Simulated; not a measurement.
# IrS, LDA +U: a self-consistent calculation at fixed positions

Program: an electronic-structure code (development build), plane waves with its own PAW datasets. The cell is a known structure type with other elements put in, then strained and with its atoms displaced. It was generated, and needn't be a real material.

## Input

Lengths are in Å, energies in eV and positions fractional. Keys for the starting density, mixing and convergence are left out.

```yaml
crystal:
  lattice:
    - [0.084972, 2.73084, 2.67196]
    - [2.681338, 0.073226, 2.683706]
    - [2.766406, 2.827654, -0.011842]
  atoms:
    - { symbol: Ir, position: [0.229504, 0.282295, 0.26135] }
    - { symbol: S, position: [0.965728, 0.00273, 0.99351] }
kpoints:
  mp_grid: { grid: [6, 6, 6], shift: [0.0, 0.0, 0.0] }
magnetization:
  spin_polarized: true
scf:
  occupations: { method: methfessel_paxton, width: 0.2071 }
hamiltonian:
  pseudopotentials: { kind: paw }
  xc: lda
  hubbard:
    projectors: all-electron-ortho-atomic
    sites:
      - { species: Ir, l: d, u_eff: 3.35 }
      - { species: S, l: p, u_eff: 0.0 }
    v: [{ species: [Ir, S], l: [d, p], v: 0.83, r_cut: 2.66 }]
basis:
  ecutwfc: 420
```

## Result

- Free energy: -12530.2996 eV per cell, -6265.1498 eV per atom (its zero depends on the PAW datasets)
- Energy extrapolated to zero smearing: -12530.2989 eV per cell
- Valence electrons: 23
- k-points at the start of the run: 112
- Spin: collinear, with every site's spin moment under 0.01 μB

Electrons near each atom are the smooth valence density's integral over a sphere (radii in Å: Ir 1.40, S 1.32). The spheres may overlap, only waves up to 11 Å⁻¹ are summed, and the values aren't ionic charges.

| Atom | Electrons |
|---|---|
| Ir 1 | 16.17 |
| S 2 | 5.68 |

Long-wave Fourier components of the smooth valence density, as its integral over the cell times exp(-iG·r), in electrons:

| h k l | d, Å | Re | Im |
|---|---|---|---|
| 0 0 1 | 3.193 | 2.02 | -10.4 |
| 1 1 1 | 3.175 | 4.20 | 11.0 |
| 0 1 0 | 3.063 | 0.51 | -10.0 |
| 1 0 0 | 3.046 | 3.78 | -9.49 |
| 1 0 1 | 2.739 | -7.01 | 0.02 |
| 1 1 0 | 2.684 | -6.86 | 1.12 |
| 0 1 1 | 2.678 | -6.49 | 2.45 |
| 1 1 2 | 1.977 | 6.17 | -0.98 |
| 0 1 -1 | 1.925 | 5.93 | -0.74 |
| 2 1 1 | 1.909 | 5.80 | 0.20 |
| 1 2 1 | 1.896 | 5.44 | -1.62 |
| 1 0 -1 | 1.895 | 5.64 | 1.13 |
| 1 -1 0 | 1.857 | 5.23 | 1.75 |
| 1 0 2 | 1.678 | 0.26 | 4.00 |

This state isn't known to be the ground state.
